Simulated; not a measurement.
# Rh5Dy, PBE +U: a self-consistent calculation at fixed positions

Program: an electronic-structure code (development build), plane waves with its own PAW datasets. The cell matches entry 1524405 of the Crystallography Open Database, at 0.983 times its volume per atom.

## Input

Lengths are in Å, energies in eV and positions fractional. Keys for the starting density, mixing and convergence are left out.

```yaml
crystal:
  lattice:
    - [5.11479172, 0.0, 0.0]
    - [-2.55739586, 4.42953491, 0.0]
    - [0.0, 0.0, 4.26961813]
  atoms:
    - { symbol: Rh, position: [0.3333, 0.6667, 0.0] }
    - { symbol: Rh, position: [0.6666, 0.3333, 0.0] }
    - { symbol: Dy, position: [0.0, 0.0, 0.0] }
    - { symbol: Rh, position: [0.5, 0.0, 0.5] }
    - { symbol: Rh, position: [0.5, 0.5, 0.5] }
    - { symbol: Rh, position: [0.0, 0.5, 0.5] }
kpoints:
  mp_grid: { grid: [4, 4, 4], shift: [0.0, 0.0, 0.5] }
magnetization:
  spin_polarized: true
scf:
  occupations: { method: fermi_dirac }
hamiltonian:
  pseudopotentials: { kind: paw }
  xc: pbe
  hubbard:
    projectors: all-electron-ortho-atomic
    sites:
      - { species: Dy, l: f, u_eff: 2.13 }
      - { species: Rh, l: d, u_eff: 1.41 }
basis:
  ecutwfc: 420
```

## Result

- Free energy: -42615.9158 eV per cell, -7102.6526 eV per atom (its zero depends on the PAW datasets)
- Energy extrapolated to zero smearing: -42615.8146 eV per cell
- Valence electrons: 105
- k-points at the start of the run: 32 (the crystal's symmetry wasn't imposed)
- Spin: collinear
- Total spin moment of the cell: about 5.0 μB

Electrons near each atom are the smooth valence density's integral over a sphere (radii in Å: Rh 1.40, Dy 1.40). The spheres may overlap, only waves up to 11 Å⁻¹ are summed, and the values aren't ionic charges. The spin moments are the program's own, from other spheres that don't overlap.

| Atom | Electrons | Spin moment, μB |
|---|---|---|
| Rh 1 | 16.53 | 0.04 |
| Rh 2 | 16.53 | 0.04 |
| Dy 3 | 17.74 | 4.91 |
| Rh 4 | 16.58 | -0.01 |
| Rh 5 | 16.58 | -0.01 |
| Rh 6 | 16.58 | -0.01 |

Long-wave Fourier components of the smooth valence density, as its integral over the cell times exp(-iG·r), in electrons:

| h k l | d, Å | Re | Im |
|---|---|---|---|
| 1 0 0 | 4.429 | -11.6 | 0.00 |
| 1 -1 0 | 4.429 | -11.6 | 0.00 |
| 0 1 0 | 4.429 | -11.6 | 0.00 |
| 0 0 1 | 4.270 | 2.09 | 0.00 |
| 1 0 1 | 3.074 | 12.6 | 0.00 |
| 1 0 -1 | 3.074 | 12.6 | 0.00 |
| 1 -1 1 | 3.074 | 12.6 | 0.00 |
| 1 -1 -1 | 3.074 | 12.6 | 0.00 |
| 0 1 1 | 3.074 | 12.6 | 0.00 |
| 0 1 -1 | 3.074 | 12.6 | 0.00 |
| 2 -1 0 | 2.557 | 20.0 | 0.01 |
| 1 1 0 | 2.557 | 20.0 | 0.01 |
| 1 -2 0 | 2.557 | 20.0 | 0.01 |
| 2 0 0 | 2.215 | 25.0 | 0.00 |

This state isn't known to be the ground state. An open f shell has many self-consistent states, and a run often ends in a higher one.
